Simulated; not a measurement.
# C2PtRb2, PBE: a self-consistent calculation at fixed positions

Program: an electronic-structure code (development build), plane waves with its own PAW datasets. The cell is disordered. It was generated, and needn't be a real material.

## Input

Lengths are in Å, energies in eV and positions fractional. Keys for the starting density, mixing and convergence are left out.

```yaml
crystal:
  lattice:
    - [5.543302, -0.42218, 0.989768]
    - [0.380741, 4.639556, 0.257109]
    - [-0.090435, -1.71053, 4.963584]
  atoms:
    - { symbol: C, position: [0.80447, 0.504656, 0.525161] }
    - { symbol: C, position: [0.845272, 0.683024, 0.089541] }
    - { symbol: Pt, position: [0.395133, 0.560866, 0.700431] }
    - { symbol: Rb, position: [0.575666, 0.175797, 0.045682] }
    - { symbol: Rb, position: [0.088241, 0.991201, 0.497773] }
kpoints:
  mp_grid: { grid: [3, 4, 4], shift: [0.5, 0.0, 0.0] }
magnetization:
  spin_polarized: false
scf:
  occupations: { method: fermi_dirac }
  lower_state_search: "off"
hamiltonian:
  pseudopotentials: { kind: paw }
  xc: pbe
basis:
  ecutwfc: 420
```

## Result

- Free energy: -19548.5052 eV per cell, -3909.7010 eV per atom (its zero depends on the PAW datasets)
- Energy extrapolated to zero smearing: -19548.3989 eV per cell
- Valence electrons: 44
- k-points at the start of the run: 26
- Spin: not polarised

Electrons near each atom are the smooth valence density's integral over a sphere (radii in Å: C 1.06, Pt 1.40, Rb 1.40). The spheres may overlap, only waves up to 11 Å⁻¹ are summed, and the values aren't ionic charges.

| Atom | Electrons |
|---|---|
| C 1 | 3.10 |
| C 2 | 3.04 |
| Pt 3 | 16.74 |
| Rb 4 | 7.53 |
| Rb 5 | 7.52 |

Long-wave Fourier components of the smooth valence density, as its integral over the cell times exp(-iG·r), in electrons:

| h k l | d, Å | Re | Im |
|---|---|---|---|
| 1 0 0 | 5.549 | -9.45 | -3.86 |
| 0 0 1 | 4.964 | -5.30 | 11.0 |
| 0 1 0 | 4.475 | -8.85 | 3.17 |
| 1 0 1 | 4.094 | 3.57 | -2.25 |
| 0 1 -1 | 3.914 | 7.20 | 7.92 |
| 1 1 0 | 3.602 | 13.0 | 4.08 |
| 1 0 -1 | 3.401 | -13.4 | 15.0 |
| 1 -1 0 | 3.376 | 6.66 | 0.30 |
| 1 -1 1 | 3.339 | -18.8 | 3.35 |
| 1 1 -1 | 3.074 | -6.96 | -3.47 |
| 0 1 1 | 2.939 | -1.60 | -13.1 |
| 1 1 1 | 2.779 | -8.19 | 16.7 |
| 2 0 0 | 2.775 | 4.31 | 6.54 |
| 2 0 1 | 2.638 | -8.47 | -0.25 |

This state isn't known to be the ground state.
